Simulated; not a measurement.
# Ge2YbRh2ScSi2Pt2, a composed functional: a self-consistent calculation at fixed positions

Program: an electronic-structure code (development build), plane waves with its own PAW datasets. The cell is a stack of two films. It was generated, and needn't be a real material.

## Input

Lengths are in Å, energies in eV and positions fractional. Keys for the starting density, mixing and convergence are left out.

```yaml
crystal:
  lattice:
    - [4.186096, -0.01455, -0.017261]
    - [-0.01455, 4.184303, -0.0008]
    - [-0.044791, -0.002077, 10.877813]
  atoms:
    - { symbol: Ge, position: [0.96294, 0.247816, 0.402596] }
    - { symbol: Ge, position: [0.962555, 0.260989, 0.175156] }
    - { symbol: Yb, position: [0.418438, 0.772868, 0.289618] }
    - { symbol: Rh, position: [0.989779, 0.742238, 0.069563] }
    - { symbol: Rh, position: [0.429508, 0.188185, 0.056031] }
    - { symbol: Sc, position: [0.018095, 0.3221, 0.886899] }
    - { symbol: Si, position: [0.998821, 0.389647, 0.553399] }
    - { symbol: Si, position: [0.487575, 0.830824, 0.780586] }
    - { symbol: Pt, position: [0.548899, 0.381373, 0.669838] }
    - { symbol: Pt, position: [0.049571, 0.828747, 0.666134] }
kpoints:
  mp_grid: { grid: [4, 4, 2], shift: [0.5, 0.0, 0.5] }
magnetization:
  spin_polarized: false
scf:
  occupations: { method: fermi_dirac, width: 0.0621 }
  lower_state_search: "off"
hamiltonian:
  pseudopotentials: { kind: paw }
  xc: { exchange: { b88: 0.27, rpbe: 0.73 }, correlation: lda }
basis:
  ecutwfc: 420
```

## Result

- Free energy: -64235.0665 eV per cell, -6423.5067 eV per atom (its zero depends on the PAW datasets)
- Energy extrapolated to zero smearing: -64235.0141 eV per cell
- Valence electrons: 141
- k-points at the start of the run: 16
- Spin: not polarised

Electrons near each atom are the smooth valence density's integral over a sphere (radii in Å: Ge 1.40, Yb 1.40, Rh 1.40, Sc 1.40, Si 1.40, Pt 1.40). The spheres may overlap, only waves up to 11 Å⁻¹ are summed, and the values aren't ionic charges.

| Atom | Electrons |
|---|---|
| Ge 1 | 13.74 |
| Ge 2 | 13.49 |
| Yb 3 | 22.04 |
| Rh 4 | 16.43 |
| Rh 5 | 16.34 |
| Sc 6 | 9.54 |
| Si 7 | 5.10 |
| Si 8 | 3.89 |
| Pt 9 | 17.31 |
| Pt 10 | 17.37 |

Long-wave Fourier components of the smooth valence density, as its integral over the cell times exp(-iG·r), in electrons:

| h k l | d, Å | Re | Im |
|---|---|---|---|
| 0 0 1 | 10.877 | 7.71 | -13.2 |
| 0 0 2 | 5.439 | -15.5 | -27.2 |
| 1 0 0 | 4.186 | 14.5 | -10.2 |
| 0 1 0 | 4.184 | -1.17 | -6.52 |
| 1 0 -1 | 3.917 | 10.0 | -5.91 |
| 0 1 -1 | 3.906 | -0.73 | 3.13 |
| 0 1 1 | 3.905 | 7.59 | -13.4 |
| 1 0 1 | 3.896 | -2.02 | -1.60 |
| 0 0 3 | 3.626 | 33.3 | -12.5 |
| 1 0 -2 | 3.330 | 12.5 | 6.29 |
| 0 1 -2 | 3.317 | -1.48 | -17.0 |
| 0 1 2 | 3.316 | 3.79 | -17.1 |
| 1 0 2 | 3.304 | 15.9 | 0.60 |
| 1 -1 0 | 2.970 | -10.5 | -2.34 |

This state isn't known to be the ground state.
